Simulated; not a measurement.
# Mn2Br4, r2SCAN: a self-consistent calculation at fixed positions

Program: an electronic-structure code (development build), plane waves with its own PAW datasets. The cell is strained, with displaced atoms. It was generated, and needn't be a real material.

## Input

Lengths are in Å, energies in eV and positions fractional. Keys for the starting density, mixing and convergence are left out.

```yaml
crystal:
  lattice:
    - [5.704973, 3.344275, -0.104872]
    - [-1.908901, 3.356821, -0.016324]
    - [-0.071742, -0.071965, 5.951608]
  atoms:
    - { symbol: Mn, position: [0.994076, 0.001686, 0.989807] }
    - { symbol: Mn, position: [0.498677, 0.512065, 0.977329] }
    - { symbol: Br, position: [0.137695, 0.507556, 0.248718] }
    - { symbol: Br, position: [0.661285, 0.949515, 0.289577] }
    - { symbol: Br, position: [0.347005, 0.097473, 0.736932] }
    - { symbol: Br, position: [0.829438, 0.520695, 0.775616] }
kpoints:
  mp_grid: { grid: [3, 5, 3], shift: [0.0, 0.5, 0.0] }
magnetization:
  spin_polarized: false
scf:
  occupations: { method: fermi_dirac }
  lower_state_search: "off"
hamiltonian:
  pseudopotentials: { kind: paw }
  xc: r2scan
basis:
  ecutwfc: 500
```

## Result

- Free energy: -18978.9693 eV per cell, -3163.1616 eV per atom (its zero depends on the PAW datasets)
- Energy extrapolated to zero smearing: -18978.7577 eV per cell
- Valence electrons: 58
- k-points at the start of the run: 23
- Spin: not polarised

Electrons near each atom are the smooth valence density's integral over a sphere (radii in Å: Mn 1.40, Br 1.40). The spheres may overlap, only waves up to 11 Å⁻¹ are summed, and the values aren't ionic charges.

| Atom | Electrons |
|---|---|
| Mn 1 | 14.05 |
| Mn 2 | 14.06 |
| Br 3 | 6.08 |
| Br 4 | 6.03 |
| Br 5 | 6.12 |
| Br 6 | 6.14 |

Long-wave Fourier components of the smooth valence density, as its integral over the cell times exp(-iG·r), in electrons:

| h k l | d, Å | Re | Im |
|---|---|---|---|
| 1 0 0 | 6.610 | 0.13 | 1.26 |
| 0 0 1 | 5.949 | 25.6 | 2.73 |
| 1 0 -1 | 4.495 | 1.26 | 2.39 |
| 1 0 1 | 4.353 | 1.38 | -1.72 |
| 0 1 0 | 3.861 | -0.88 | 0.41 |
| 1 1 0 | 3.353 | 12.0 | 0.54 |
| 1 -1 0 | 3.315 | 17.5 | 0.65 |
| 2 0 0 | 3.305 | 16.9 | 0.64 |
| 0 1 -1 | 3.251 | -3.91 | 1.81 |
| 0 1 1 | 3.227 | 1.09 | -0.47 |
| 0 0 2 | 2.975 | 9.42 | 6.04 |
| 1 1 -1 | 2.951 | 13.6 | -2.80 |
| 2 0 -1 | 2.929 | 30.2 | 0.29 |
| 1 -1 -1 | 2.907 | 10.7 | -3.15 |

This state isn't known to be the ground state.
